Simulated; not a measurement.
# Ni4Si2O8, PBE +U: a self-consistent calculation at fixed positions

Program: an electronic-structure code (development build), plane waves with its own PAW datasets. The cell matches entry 9005820 of the Crystallography Open Database, at 1.046 times its volume per atom.

## Input

Lengths are in Å, energies in eV and positions fractional. Keys for the starting density, mixing and convergence are left out.

```yaml
crystal:
  lattice:
    - [0.0, 4.104258, 4.104258]
    - [4.104258, 0.0, 4.104258]
    - [4.104258, 4.104258, 0.0]
  atoms:
    - { symbol: Ni, position: [0.625, 0.625, 0.625] }
    - { symbol: Ni, position: [0.125, 0.625, 0.625] }
    - { symbol: Ni, position: [0.625, 0.625, 0.125] }
    - { symbol: Ni, position: [0.625, 0.125, 0.625] }
    - { symbol: Si, position: [0.0, 0.0, 0.0] }
    - { symbol: Si, position: [0.25, 0.25, 0.25] }
    - { symbol: O, position: [0.3685, 0.3685, 0.3685] }
    - { symbol: O, position: [0.3555, 0.8815, 0.8815] }
    - { symbol: O, position: [0.3685, 0.3685, 0.8945] }
    - { symbol: O, position: [0.8815, 0.3555, 0.8815] }
    - { symbol: O, position: [0.8945, 0.3685, 0.3685] }
    - { symbol: O, position: [0.8815, 0.8815, 0.8815] }
    - { symbol: O, position: [0.3685, 0.8945, 0.3685] }
    - { symbol: O, position: [0.8815, 0.8815, 0.3555] }
kpoints:
  mp_grid: { grid: [4, 4, 4], shift: [0.0, 0.0, 0.0] }
magnetization:
  spin_polarized: true
scf:
  occupations: { method: fermi_dirac, width: 0.0698 }
hamiltonian:
  pseudopotentials: { kind: paw }
  xc: pbe
  hubbard:
    projectors: all-electron-ortho-atomic
    sites: [{ species: Ni, l: d, u_eff: 3.98 }]
basis:
  ecutwfc: 420
```

## Result

- Free energy: -29168.4013 eV per cell, -2083.4572 eV per atom (its zero depends on the PAW datasets)
- Energy extrapolated to zero smearing: -29168.4013 eV per cell
- Valence electrons: 128
- k-points at the start of the run: 8
- Spin: collinear
- Total spin moment of the cell: about 8.0 μB

Electrons near each atom are the smooth valence density's integral over a sphere (radii in Å: Ni 1.38, Si 1.40, O 0.95). The spheres may overlap, only waves up to 11 Å⁻¹ are summed, and the values aren't ionic charges. The spin moments are the program's own, from other spheres that don't overlap.

| Atom | Electrons | Spin moment, μB |
|---|---|---|
| Ni 1 | 17.48 | 1.67 |
| Ni 2 | 17.48 | 1.67 |
| Ni 3 | 17.48 | 1.67 |
| Ni 4 | 17.48 | 1.67 |
| Si 5 | 6.29 | 0.01 |
| Si 6 | 6.29 | 0.01 |
| O 7 | 5.80 | 0.12 |
| O 8 | 5.80 | 0.12 |
| O 9 | 5.80 | 0.12 |
| O 10 | 5.80 | 0.12 |
| O 11 | 5.80 | 0.12 |
| O 12 | 5.80 | 0.12 |
| O 13 | 5.80 | 0.12 |
| O 14 | 5.80 | 0.12 |

Long-wave Fourier components of the smooth valence density, as its integral over the cell times exp(-iG·r), in electrons:

| h k l | d, Å | Re | Im |
|---|---|---|---|
| 0 0 1 | 4.739 | -18.1 | 18.1 |
| 0 1 0 | 4.739 | -18.1 | 18.1 |
| 1 0 0 | 4.739 | -18.1 | 18.1 |
| 1 1 1 | 4.739 | -18.1 | -18.1 |
| 0 1 -1 | 2.902 | 1.76 | 0.00 |
| 1 0 -1 | 2.902 | 1.76 | 0.00 |
| 1 1 2 | 2.902 | 1.76 | 0.00 |
| 1 -1 0 | 2.902 | 1.76 | 0.00 |
| 1 2 1 | 2.902 | 1.76 | 0.00 |
| 2 1 1 | 2.902 | 1.76 | 0.00 |
| 0 1 2 | 2.475 | 18.1 | 18.1 |
| 0 2 1 | 2.475 | 18.1 | 18.1 |
| 1 0 2 | 2.475 | 18.1 | 18.1 |
| 1 1 -1 | 2.475 | 18.1 | -18.1 |

This state isn't known to be the ground state.
